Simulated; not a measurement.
# Se4SiP, r2SCAN: a self-consistent calculation at fixed positions

Program: an electronic-structure code (development build), plane waves with its own PAW datasets. The cell is a known structure type with other elements put in, at an estimated volume. It was generated, and needn't be a real material.

## Input

Lengths are in Å, energies in eV and positions fractional. Keys for the starting density, mixing and convergence are left out.

```yaml
crystal:
  lattice:
    - [0.0, 5.731753, 0.0]
    - [6.11387, 0.0, 0.0]
    - [3.056935, 2.865877, -4.934767]
  atoms:
    - { symbol: Se, position: [0.405, 0.315, 0.77] }
    - { symbol: Se, position: [0.825, 0.915, 0.77] }
    - { symbol: Se, position: [0.595, 0.085, 0.23] }
    - { symbol: Se, position: [0.175, 0.685, 0.23] }
    - { symbol: Si, position: [0.5, 0.0, 0.0] }
    - { symbol: P, position: [0.0, 0.0, 0.0] }
kpoints:
  mp_grid: { grid: [4, 4, 4], shift: [0.0, 0.0, 0.5] }
magnetization:
  spin_polarized: false
scf:
  occupations: { method: fermi_dirac }
  lower_state_search: "off"
hamiltonian:
  pseudopotentials: { kind: paw }
  xc: r2scan
basis:
  ecutwfc: 500
```

## Result

- Free energy: -23309.7576 eV per cell, -3884.9596 eV per atom (its zero depends on the PAW datasets)
- Energy extrapolated to zero smearing: -23309.7130 eV per cell
- Valence electrons: 73
- k-points at the start of the run: 17
- Spin: not polarised

Electrons near each atom are the smooth valence density's integral over a sphere (radii in Å: Se 1.40, Si 1.40, P 1.39). The spheres may overlap, only waves up to 11 Å⁻¹ are summed, and the values aren't ionic charges.

| Atom | Electrons |
|---|---|
| Se 1 | 15.28 |
| Se 2 | 15.28 |
| Se 3 | 15.28 |
| Se 4 | 15.28 |
| Si 5 | 5.09 |
| P 6 | 4.56 |

Long-wave Fourier components of the smooth valence density, as its integral over the cell times exp(-iG·r), in electrons:

| h k l | d, Å | Re | Im |
|---|---|---|---|
| 0 1 0 | 5.197 | 18.7 | 0.00 |
| 0 1 1 | 5.197 | 18.7 | 0.00 |
| 1 0 1 | 4.957 | -9.37 | 0.00 |
| 1 0 0 | 4.957 | -9.37 | 0.00 |
| 0 0 1 | 4.935 | 12.6 | 0.00 |
| 1 1 1 | 4.181 | -3.26 | 0.00 |
| 1 -1 0 | 4.181 | -3.26 | 0.00 |
| 1 1 0 | 3.190 | 0.17 | 41.3 |
| 1 1 2 | 3.190 | 0.17 | -41.3 |
| 1 -1 1 | 3.190 | 0.17 | 41.3 |
| 1 -1 -1 | 3.190 | 0.17 | -41.3 |
| 0 2 1 | 3.057 | -32.5 | 0.00 |
| 0 1 2 | 2.897 | -5.03 | 0.00 |
| 0 1 -1 | 2.897 | -5.03 | 0.00 |

This state isn't known to be the ground state.
